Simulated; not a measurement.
# SiTe2, PBE: a self-consistent calculation at fixed positions

Program: an electronic-structure code (development build), plane waves with its own PAW datasets. The cell is strained, with displaced atoms. It was generated, and needn't be a real material.

## Input

Lengths are in Å, energies in eV and positions fractional. Keys for the starting density, mixing and convergence are left out.

```yaml
crystal:
  lattice:
    - [4.273505, 0.065742, 0.048911]
    - [-2.079819, 3.672732, 0.024452]
    - [0.076681, 0.088537, 6.674253]
  atoms:
    - { symbol: Si, position: [0.077453, 0.056077, 0.964919] }
    - { symbol: Te, position: [0.369706, 0.70209, 0.215421] }
    - { symbol: Te, position: [0.700023, 0.373831, 0.716816] }
kpoints:
  mp_grid: { grid: [5, 5, 3], shift: [0.0, 0.0, 0.0] }
magnetization:
  spin_polarized: false
scf:
  occupations: { method: fermi_dirac }
  lower_state_search: "off"
hamiltonian:
  pseudopotentials: { kind: paw }
  xc: pbe
basis:
  ecutwfc: 420
```

## Result

- Free energy: -14594.8090 eV per cell, -4864.9363 eV per atom (its zero depends on the PAW datasets)
- Energy extrapolated to zero smearing: -14594.7651 eV per cell
- Valence electrons: 36
- k-points at the start of the run: 38
- Spin: not polarised

Electrons near each atom are the smooth valence density's integral over a sphere (radii in Å: Si 1.40, Te 1.40). The spheres may overlap, only waves up to 11 Å⁻¹ are summed, and the values aren't ionic charges.

| Atom | Electrons |
|---|---|
| Si 1 | 2.80 |
| Te 2 | 13.93 |
| Te 3 | 13.94 |

Long-wave Fourier components of the smooth valence density, as its integral over the cell times exp(-iG·r), in electrons:

| h k l | d, Å | Re | Im |
|---|---|---|---|
| 0 0 1 | 6.671 | 3.06 | 0.68 |
| 1 0 0 | 3.749 | -9.53 | 1.70 |
| 0 1 0 | 3.703 | -9.45 | 2.12 |
| 1 -1 0 | 3.652 | -8.85 | -0.40 |
| 0 0 2 | 3.336 | -17.4 | -7.85 |
| 1 0 1 | 3.315 | -16.3 | -0.24 |
| 0 1 1 | 3.274 | 18.4 | -0.59 |
| 1 0 -1 | 3.224 | 16.4 | -7.89 |
| 1 -1 1 | 3.212 | 18.0 | 4.10 |
| 0 1 -1 | 3.203 | -14.3 | 6.79 |
| 1 -1 -1 | 3.195 | -16.0 | 2.93 |
| 1 0 2 | 2.534 | 8.20 | 1.59 |
| 0 1 2 | 2.511 | 8.50 | 1.55 |
| 1 -1 2 | 2.471 | 7.17 | 3.34 |

This state isn't known to be the ground state.
